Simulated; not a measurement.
# FeO3Bi, PBE +U: a self-consistent calculation at fixed positions

Program: an electronic-structure code (development build), plane waves with its own PAW datasets. The cell is a known structure type with other elements put in, at an estimated volume. It was generated, and needn't be a real material.

## Input

Lengths are in Å, energies in eV and positions fractional. Keys for the starting density, mixing and convergence are left out.

```yaml
crystal:
  lattice:
    - [4.08668692, 0.0, 0.0]
    - [0.0, 4.08668692, 0.0]
    - [0.0, 0.0, 4.08668692]
  atoms:
    - { symbol: Fe, position: [0.0, 0.0, 0.0], spin: 5.0 }
    - { symbol: O, position: [0.5, 0.0, 0.0] }
    - { symbol: O, position: [0.0, 0.5, 0.0] }
    - { symbol: O, position: [0.0, 0.0, 0.5] }
    - { symbol: Bi, position: [0.5, 0.5, 0.5] }
kpoints:
  mp_grid: { grid: [5, 5, 5], shift: [0.5, 0.5, 0.5] }
magnetization:
  spin_polarized: true
scf:
  occupations: { method: fermi_dirac }
hamiltonian:
  pseudopotentials: { kind: paw }
  xc: pbe
  hubbard:
    projectors: all-electron-ortho-atomic
    sites: [{ species: Fe, l: d, u_eff: 1.69 }]
basis:
  ecutwfc: 420
```

## Result

- Free energy: -18575.5499 eV per cell, -3715.1100 eV per atom (its zero depends on the PAW datasets)
- Energy extrapolated to zero smearing: -18575.5230 eV per cell
- Valence electrons: 49
- k-points at the start of the run: 10
- Spin: collinear
- Total spin moment of the cell: about 4.7 μB

Electrons near each atom are the smooth valence density's integral over a sphere (radii in Å: Fe 1.40, O 0.95, Bi 1.40). The spheres may overlap, only waves up to 11 Å⁻¹ are summed, and the values aren't ionic charges. The spin moments are the program's own, from other spheres that don't overlap.

| Atom | Electrons | Spin moment, μB |
|---|---|---|
| Fe 1 | 15.66 | 3.77 |
| O 2 | 5.57 | 0.18 |
| O 3 | 5.57 | 0.18 |
| O 4 | 5.57 | 0.18 |
| Bi 5 | 12.28 | -0.01 |

Eigenvalues of the Hubbard occupation matrices (spin up; spin down):

- Fe 1 3d: 0.97 0.97 1.00 1.00 1.00; 0.16 0.16 0.16 0.25 0.25

Long-wave Fourier components of the smooth valence density, as its integral over the cell times exp(-iG·r), in electrons:

| h k l | d, Å | Re | Im |
|---|---|---|---|
| 0 0 1 | 4.087 | 8.01 | 0.00 |
| 0 1 0 | 4.087 | 8.01 | 0.00 |
| 1 0 0 | 4.087 | 8.01 | 0.00 |
| 0 1 1 | 2.890 | 14.0 | 0.00 |
| 0 1 -1 | 2.890 | 14.0 | 0.00 |
| 1 0 1 | 2.890 | 14.0 | 0.00 |
| 1 0 -1 | 2.890 | 14.0 | 0.00 |
| 1 1 0 | 2.890 | 14.0 | 0.00 |
| 1 -1 0 | 2.890 | 14.0 | 0.00 |
| 1 1 1 | 2.359 | -7.23 | 0.00 |
| 1 1 -1 | 2.359 | -7.23 | 0.00 |
| 1 -1 1 | 2.359 | -7.23 | 0.00 |
| 1 -1 -1 | 2.359 | -7.23 | 0.00 |
| 0 0 2 | 2.043 | 22.4 | 0.00 |

This state isn't known to be the ground state.
